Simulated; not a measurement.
# Pt4Hf4Si4, a composed functional: a self-consistent calculation at fixed positions

Program: an electronic-structure code (development build), plane waves with its own PAW datasets. The cell is a slab in vacuum. It was generated, and needn't be a real material.

## Input

Lengths are in Å, energies in eV and positions fractional. Keys for the starting density, mixing and convergence are left out.

```yaml
crystal:
  lattice:
    - [14.978635, 0.0, 0.0]
    - [0.030105, -3.837449, 0.0]
    - [0.0, 0.0, 13.65743]
  atoms:
    - { symbol: Pt, position: [0.864407, 0.269669, 0.119689] }
    - { symbol: Pt, position: [0.298951, 0.748408, 0.174003] }
    - { symbol: Pt, position: [0.166314, 0.306355, 0.156968] }
    - { symbol: Pt, position: [0.96049, 0.706817, 0.003334] }
    - { symbol: Hf, position: [0.446696, 0.31863, 0.144723] }
    - { symbol: Hf, position: [0.162641, 0.767497, 0.018436] }
    - { symbol: Hf, position: [0.669198, 0.282595, 0.074103] }
    - { symbol: Hf, position: [0.998834, 0.717163, 0.185275] }
    - { symbol: Si, position: [0.296814, 0.169504, 0.061712] }
    - { symbol: Si, position: [0.783449, 0.71288, 0.072638] }
    - { symbol: Si, position: [0.03054, 0.222776, 0.063102] }
    - { symbol: Si, position: [0.556802, 0.727984, 0.052356] }
kpoints:
  mp_grid: { grid: [2, 5, 1], shift: [0.0, 0.0, 0.0] }
magnetization:
  spin_polarized: false
scf:
  occupations: { method: fermi_dirac }
  lower_state_search: "off"
hamiltonian:
  pseudopotentials: { kind: paw }
  xc: { exchange: r2scan, correlation: pbesol }
basis:
  ecutwfc: 500
```

## Result

- Free energy: -115740.9409 eV per cell, -9645.0784 eV per atom (its zero depends on the PAW datasets)
- Energy extrapolated to zero smearing: -115740.8087 eV per cell
- Valence electrons: 192
- k-points at the start of the run: 6
- Spin: not polarised

Electrons near each atom are the smooth valence density's integral over a sphere (radii in Å: Pt 1.40, Hf 1.40, Si 1.40). The spheres may overlap, only waves up to 11 Å⁻¹ are summed, and the values aren't ionic charges.

| Atom | Electrons |
|---|---|
| Pt 1 | 17.25 |
| Pt 2 | 17.15 |
| Pt 3 | 17.24 |
| Pt 4 | 17.25 |
| Hf 5 | 23.78 |
| Hf 6 | 23.96 |
| Hf 7 | 24.04 |
| Hf 8 | 23.96 |
| Si 9 | 3.89 |
| Si 10 | 3.88 |
| Si 11 | 4.20 |
| Si 12 | 3.45 |

Long-wave Fourier components of the smooth valence density, as its integral over the cell times exp(-iG·r), in electrons:

| h k l | d, Å | Re | Im |
|---|---|---|---|
| 1 0 0 | 14.978 | 34.3 | -21.4 |
| 0 0 1 | 13.657 | 136 | -106 |
| 1 0 1 | 10.092 | 7.83 | -19.4 |
| 1 0 -1 | 10.092 | 41.1 | 3.18 |
| 2 0 0 | 7.489 | 9.51 | -7.19 |
| 0 0 2 | 6.829 | 25.8 | -119 |
| 2 0 1 | 6.567 | 9.35 | -22.8 |
| 2 0 -1 | 6.567 | -6.86 | -4.72 |
| 1 0 2 | 6.213 | 1.80 | 9.31 |
| 1 0 -2 | 6.213 | 17.6 | 17.7 |
| 2 0 2 | 5.046 | -8.43 | -28.6 |
| 2 0 -2 | 5.046 | -16.6 | -23.4 |
| 3 0 0 | 4.993 | 7.06 | 6.66 |
| 3 0 1 | 4.689 | -1.37 | -1.76 |

This state isn't known to be the ground state.
